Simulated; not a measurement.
# Mg2In, r2SCAN: a self-consistent calculation at fixed positions

Program: an electronic-structure code (development build), plane waves with its own PAW datasets. The system is an isolated atom, molecule or cluster in a periodic box.

## Input

Lengths are in Å, energies in eV and positions fractional. Keys for the starting density, mixing and convergence are left out.

```yaml
crystal:
  lattice:
    - [12.784087, 0.0, 0.0]
    - [0.0, 12.385607, 0.0]
    - [0.0, 0.0, 11.450926]
  atoms:
    - { symbol: Mg, position: [0.387827711, 0.400305242, 0.432980117] }
    - { symbol: In, position: [0.442068135, 0.599694758, 0.567019883] }
    - { symbol: Mg, position: [0.612172289, 0.437919271, 0.517640545] }
kpoints:
  mp_grid: { grid: [1, 1, 1], shift: [0.0, 0.0, 0.0] }
magnetization:
  spin_polarized: true
scf:
  occupations: { method: gaussian, width: 0.0548 }
hamiltonian:
  pseudopotentials: { kind: paw }
  xc: r2scan
basis:
  ecutwfc: 500
```

## Result

- Free energy: -9460.2537 eV per cell, -3153.4179 eV per atom (its zero depends on the PAW datasets)
- Energy extrapolated to zero smearing: -9460.2537 eV per cell
- Valence electrons: 33
- k-points at the start of the run: 1
- Spin: collinear
- Total spin moment of the cell: about -1.0 μB

Electrons near each atom are the smooth valence density's integral over a sphere (radii in Å: Mg 1.40, In 1.40). The spheres may overlap, only waves up to 11 Å⁻¹ are summed, and the values aren't ionic charges. The spin moments are the program's own, from other spheres that don't overlap.

| Atom | Electrons | Spin moment, μB |
|---|---|---|
| Mg 1 | 8.71 | -0.02 |
| In 2 | 11.29 | -0.15 |
| Mg 3 | 8.71 | -0.02 |

Long-wave Fourier components of the smooth valence density, as its integral over the cell times exp(-iG·r), in electrons:

| h k l | d, Å | Re | Im |
|---|---|---|---|
| 1 0 0 | 12.784 | -26.5 | -4.49 |
| 0 1 0 | 12.386 | -27.0 | -1.91 |
| 0 0 1 | 11.451 | -29.6 | 2.25 |
| 1 1 0 | 8.896 | 22.9 | 3.11 |
| 1 -1 0 | 8.896 | 20.4 | 2.55 |
| 1 0 1 | 8.530 | 22.5 | 0.96 |
| 1 0 -1 | 8.530 | 25.2 | 5.89 |
| 0 1 1 | 8.408 | 19.8 | 0.18 |
| 0 1 -1 | 8.408 | 28.9 | 3.91 |
| 1 1 1 | 7.025 | -15.7 | 2.02 |
| 1 1 -1 | 7.025 | -25.7 | -7.12 |
| 1 -1 1 | 7.025 | -21.0 | -2.06 |
| 1 -1 -1 | 7.025 | -15.6 | -0.93 |
| 2 0 0 | 6.392 | 11.5 | 7.47 |

This state isn't known to be the ground state.
